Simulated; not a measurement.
# Al2HgS4, r2SCAN50: a self-consistent calculation at fixed positions

Program: an electronic-structure code (development build), plane waves with its own PAW datasets. The cell matches entry 1537365 of the Crystallography Open Database, at 1.032 times its volume per atom.

## Input

Lengths are in Å, energies in eV and positions fractional. Keys for the starting density, mixing and convergence are left out.

```yaml
crystal:
  lattice:
    - [0.0, 5.546705, 0.0]
    - [5.546705, 0.0, 0.0]
    - [2.773352, 2.773352, -5.184875]
  atoms:
    - { symbol: Al, position: [0.5, 0.5, 0.0] }
    - { symbol: Hg, position: [0.0, 0.0, 0.0] }
    - { symbol: Al, position: [0.75, 0.25, 0.5] }
    - { symbol: S, position: [0.397, 0.417, 0.726] }
    - { symbol: S, position: [0.583, 0.123, 0.274] }
    - { symbol: S, position: [0.877, 0.857, 0.726] }
    - { symbol: S, position: [0.143, 0.603, 0.274] }
kpoints:
  mp_grid: { grid: [2, 2, 2], shift: [0, 0, 0] }
magnetization:
  spin_polarized: false
scf:
  occupations: { method: gaussian, width: 0.0239 }
hamiltonian:
  pseudopotentials: { kind: paw }
  xc: r2scan50
basis:
  ecutwfc: 500
```

## Result

The hybrid ran on the mesh above. Its free energy and density were then corrected to a 4×4×4 mesh, by adding the change that an r2SCAN run showed between the two meshes.

- Free energy: -18531.1621 eV per cell, -2647.3089 eV per atom (its zero depends on the PAW datasets)
- Valence electrons: 50
- k-points at the start of the run: 4
- Spin: not polarised

Electrons near each atom are the smooth valence density's integral over a sphere (radii in Å: Al 1.40, Hg 1.40, S 1.32). The spheres may overlap, only waves up to 11 Å⁻¹ are summed, and the values aren't ionic charges.

| Atom | Electrons |
|---|---|
| Al 1 | 2.32 |
| Hg 2 | 18.58 |
| Al 3 | 2.12 |
| S 4 | 5.41 |
| S 5 | 5.41 |
| S 6 | 5.41 |
| S 7 | 5.41 |

Long-wave Fourier components of the smooth valence density, as its integral over the cell times exp(-iG·r), in electrons:

| h k l | d, Å | Re | Im |
|---|---|---|---|
| 0 0 1 | 5.185 | 14.0 | 0.00 |
| 0 1 0 | 4.891 | 13.5 | -0.55 |
| 0 1 1 | 4.891 | 13.5 | 0.55 |
| 1 0 0 | 4.891 | 13.5 | 0.55 |
| 1 0 1 | 4.891 | 13.5 | -0.55 |
| 1 1 1 | 3.922 | 15.0 | 0.00 |
| 1 -1 0 | 3.922 | 15.0 | 0.00 |
| 1 1 0 | 3.128 | 13.9 | 11.1 |
| 1 1 2 | 3.128 | 13.9 | -11.1 |
| 1 -1 1 | 3.128 | 13.9 | 11.1 |
| 1 -1 -1 | 3.128 | 13.9 | -11.1 |
| 0 1 2 | 2.934 | 13.0 | -0.56 |
| 0 1 -1 | 2.934 | 13.0 | 0.56 |
| 1 0 2 | 2.934 | 13.0 | 0.56 |

This state isn't known to be the ground state.
